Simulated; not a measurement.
# VCl2F, revPBE0: a self-consistent calculation at fixed positions

Program: an electronic-structure code (development build), plane waves with its own PAW datasets. The system is an isolated atom, molecule or cluster in a periodic box.

## Input

Lengths are in Å, energies in eV and positions fractional. Keys for the starting density, mixing and convergence are left out.

```yaml
crystal:
  lattice:
    - [14.268425, 0.0, 0.0]
    - [0.0, 14.268425, 0.0]
    - [0.0, 0.0, 14.268425]
  atoms:
    - { symbol: V, position: [0.5, 0.5, 0.5], spin: 2 }
    - { symbol: Cl, position: [0.656971299, 0.5, 0.564486449] }
    - { symbol: Cl, position: [0.42151435, 0.635941133, 0.564486449] }
    - { symbol: F, position: [0.433855752, 0.385434802, 0.554346338] }
kpoints:
  mp_grid: { grid: [1, 1, 1], shift: [0, 0, 0] }
magnetization:
  spin_polarized: true
scf:
  occupations: { method: fermi_dirac, width: 0.0186 }
hamiltonian:
  pseudopotentials: { kind: paw }
  xc: revpbe0
basis:
  ecutwfc: 420
```

## Result

- Free energy: -5890.0562 eV per cell, -1472.5141 eV per atom (its zero depends on the PAW datasets)
- Valence electrons: 34
- k-points at the start of the run: 1
- Spin: collinear
- Total spin moment of the cell: about 2.0 μB

Electrons near each atom are the smooth valence density's integral over a sphere (radii in Å: V 1.40, Cl 1.28, F 0.96). The spheres may overlap, only waves up to 11 Å⁻¹ are summed, and the values aren't ionic charges. The spin moments are the program's own, from other spheres that don't overlap.

| Atom | Electrons | Spin moment, μB |
|---|---|---|
| V 1 | 11.51 | 1.68 |
| Cl 2 | 6.14 | -0.04 |
| Cl 3 | 6.14 | -0.04 |
| F 4 | 6.63 | -0.04 |

Long-wave Fourier components of the smooth valence density, as its integral over the cell times exp(-iG·r), in electrons:

| h k l | d, Å | Re | Im |
|---|---|---|---|
| 0 0 1 | 14.268 | -31.6 | 8.07 |
| 0 1 0 | 14.268 | -28.9 | 0.52 |
| 1 0 0 | 14.268 | -28.6 | -0.39 |
| 0 1 1 | 10.089 | 26.6 | -6.63 |
| 0 1 -1 | 10.089 | 27.5 | 6.08 |
| 1 0 1 | 10.089 | 26.8 | -5.70 |
| 1 0 -1 | 10.089 | 26.8 | 6.62 |
| 1 1 0 | 10.089 | 24.7 | -1.59 |
| 1 -1 0 | 10.089 | 23.7 | -1.17 |
| 1 1 1 | 8.238 | -22.3 | 6.12 |
| 1 1 -1 | 8.238 | -24.1 | -3.80 |
| 1 -1 1 | 8.238 | -22.1 | 5.54 |
| 1 -1 -1 | 8.238 | -22.8 | -3.29 |
| 0 0 2 | 7.134 | 25.5 | -13.8 |

This state isn't known to be the ground state.
